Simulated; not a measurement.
# SnB2O6Mg, PBE: a self-consistent calculation at fixed positions

Program: an electronic-structure code (development build), plane waves with its own PAW datasets. The cell matches entry 1510753 of the Crystallography Open Database, at 1.043 times its volume per atom.

## Input

Lengths are in Å, energies in eV and positions fractional. Keys for the starting density, mixing and convergence are left out.

```yaml
crystal:
  lattice:
    - [2.386666, 4.133825, 0.0]
    - [-2.386666, 4.133825, 0.0]
    - [-2.386666, 1.377938, 5.046802]
  atoms:
    - { symbol: Sn, position: [0.5, 1.0, 0.5] }
    - { symbol: B, position: [0.27, 0.46, 0.81] }
    - { symbol: B, position: [0.73, 0.54, 0.19] }
    - { symbol: O, position: [0.524, 0.243, 0.735] }
    - { symbol: O, position: [0.233, 0.789, 0.735] }
    - { symbol: O, position: [0.978, 0.498, 0.735] }
    - { symbol: O, position: [0.476, 0.757, 0.265] }
    - { symbol: O, position: [0.767, 0.211, 0.265] }
    - { symbol: O, position: [0.022, 0.502, 0.265] }
    - { symbol: Mg, position: [0.0, 0.0, 0.0] }
kpoints:
  mp_grid: { grid: [5, 5, 4], shift: [0.0, 0.0, 0.5] }
magnetization:
  spin_polarized: false
scf:
  occupations: { method: fermi_dirac }
  lower_state_search: "off"
hamiltonian:
  pseudopotentials: { kind: paw }
  xc: pbe
basis:
  ecutwfc: 420
```

## Result

- Free energy: -11669.4500 eV per cell, -1166.9450 eV per atom (its zero depends on the PAW datasets)
- Energy extrapolated to zero smearing: -11669.4500 eV per cell
- Valence electrons: 66
- k-points at the start of the run: 50
- Spin: not polarised

Electrons near each atom are the smooth valence density's integral over a sphere (radii in Å: Sn 1.40, B 1.15, O 0.95, Mg 1.40). The spheres may overlap, only waves up to 11 Å⁻¹ are summed, and the values aren't ionic charges.

| Atom | Electrons |
|---|---|
| Sn 1 | 12.28 |
| B 2 | 5.57 |
| B 3 | 5.57 |
| O 4 | 5.89 |
| O 5 | 5.89 |
| O 6 | 5.89 |
| O 7 | 5.89 |
| O 8 | 5.89 |
| O 9 | 5.89 |
| Mg 10 | 9.26 |

Long-wave Fourier components of the smooth valence density, as its integral over the cell times exp(-iG·r), in electrons:

| h k l | d, Å | Re | Im |
|---|---|---|---|
| 0 0 1 | 5.047 | -4.13 | 0.00 |
| 1 1 0 | 3.988 | -1.06 | 0.00 |
| 1 0 0 | 3.988 | -1.06 | 0.00 |
| 0 1 1 | 3.988 | -1.06 | 0.00 |
| 0 1 0 | 3.628 | 6.78 | 0.00 |
| 1 0 -1 | 3.628 | 6.78 | 0.00 |
| 1 1 1 | 3.628 | 6.78 | 0.00 |
| 1 0 1 | 2.792 | 22.2 | 0.00 |
| 1 1 -1 | 2.792 | 22.2 | 0.00 |
| 0 1 2 | 2.792 | 22.2 | 0.00 |
| 0 0 2 | 2.523 | -11.4 | 0.00 |
| 0 1 -1 | 2.443 | -0.90 | 0.00 |
| 1 1 2 | 2.443 | -0.90 | 0.00 |
| 1 0 -2 | 2.443 | -0.90 | 0.00 |

This state isn't known to be the ground state.
